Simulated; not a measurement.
# Br2Na2, a composed functional: a self-consistent calculation at fixed positions

Program: an electronic-structure code (development build), plane waves with its own PAW datasets. The cell is strained, with displaced atoms. It was generated, and needn't be a real material.

## Input

Lengths are in Å, energies in eV and positions fractional. Keys for the starting density, mixing and convergence are left out.

```yaml
crystal:
  lattice:
    - [-2.937846, 0.043594, 2.981796]
    - [2.829911, -0.044604, 2.87386]
    - [-0.088198, 5.870591, -0.00101]
  atoms:
    - { symbol: Br, position: [0.002542, 0.987681, 0.058137] }
    - { symbol: Br, position: [0.521312, 0.484989, 0.418458] }
    - { symbol: Na, position: [0.993587, 0.877918, 0.49845] }
    - { symbol: Na, position: [0.446799, 0.579091, 0.981475] }
kpoints:
  mp_grid: { grid: [3, 3, 2], shift: [0, 0, 0] }
magnetization:
  spin_polarized: false
scf:
  occupations: { method: fermi_dirac }
hamiltonian:
  pseudopotentials: { kind: paw }
  xc: { preset: r2scan0, exx: 0.169 }
basis:
  ecutwfc: 500
```

## Result

The hybrid ran on the mesh above. Its free energy and density were then corrected to a 4×5×3 mesh, by adding the change that an r2SCAN run showed between the two meshes.

- Free energy: -8568.1419 eV per cell, -2142.0355 eV per atom (its zero depends on the PAW datasets)
- Valence electrons: 32
- k-points at the start of the run: 10
- Spin: not polarised

Electrons near each atom are the smooth valence density's integral over a sphere (radii in Å: Br 1.40, Na 1.40). The spheres may overlap, only waves up to 11 Å⁻¹ are summed, and the values aren't ionic charges.

| Atom | Electrons |
|---|---|
| Br 1 | 6.21 |
| Br 2 | 6.20 |
| Na 3 | 8.36 |
| Na 4 | 8.38 |

Long-wave Fourier components of the smooth valence density, as the integral over the cell of the density times exp(-iG·r), in electrons:

| h k l | d, Å | Re | Im |
|---|---|---|---|
| 0 0 1 | 5.869 | 0.31 | -4.04 |
| 1 0 0 | 4.185 | 0.44 | -1.62 |
| 0 1 0 | 4.032 | -1.16 | 8.59 |
| 1 0 1 | 3.442 | -6.46 | -3.43 |
| 1 0 -1 | 3.374 | -7.50 | -2.67 |
| 0 1 -1 | 3.358 | -4.30 | -0.70 |
| 0 1 1 | 3.290 | -5.16 | -1.28 |
| 0 0 2 | 2.934 | 16.6 | 2.18 |
| 1 1 0 | 2.926 | 16.6 | 3.75 |
| 1 -1 0 | 2.881 | 14.6 | -0.38 |
| 1 1 -1 | 2.620 | 1.79 | -4.21 |
| 1 -1 1 | 2.618 | -1.22 | 7.66 |
| 1 1 1 | 2.618 | 2.12 | -6.46 |
| 1 -1 -1 | 2.556 | 0.53 | 10.1 |

This state isn't known to be the ground state.
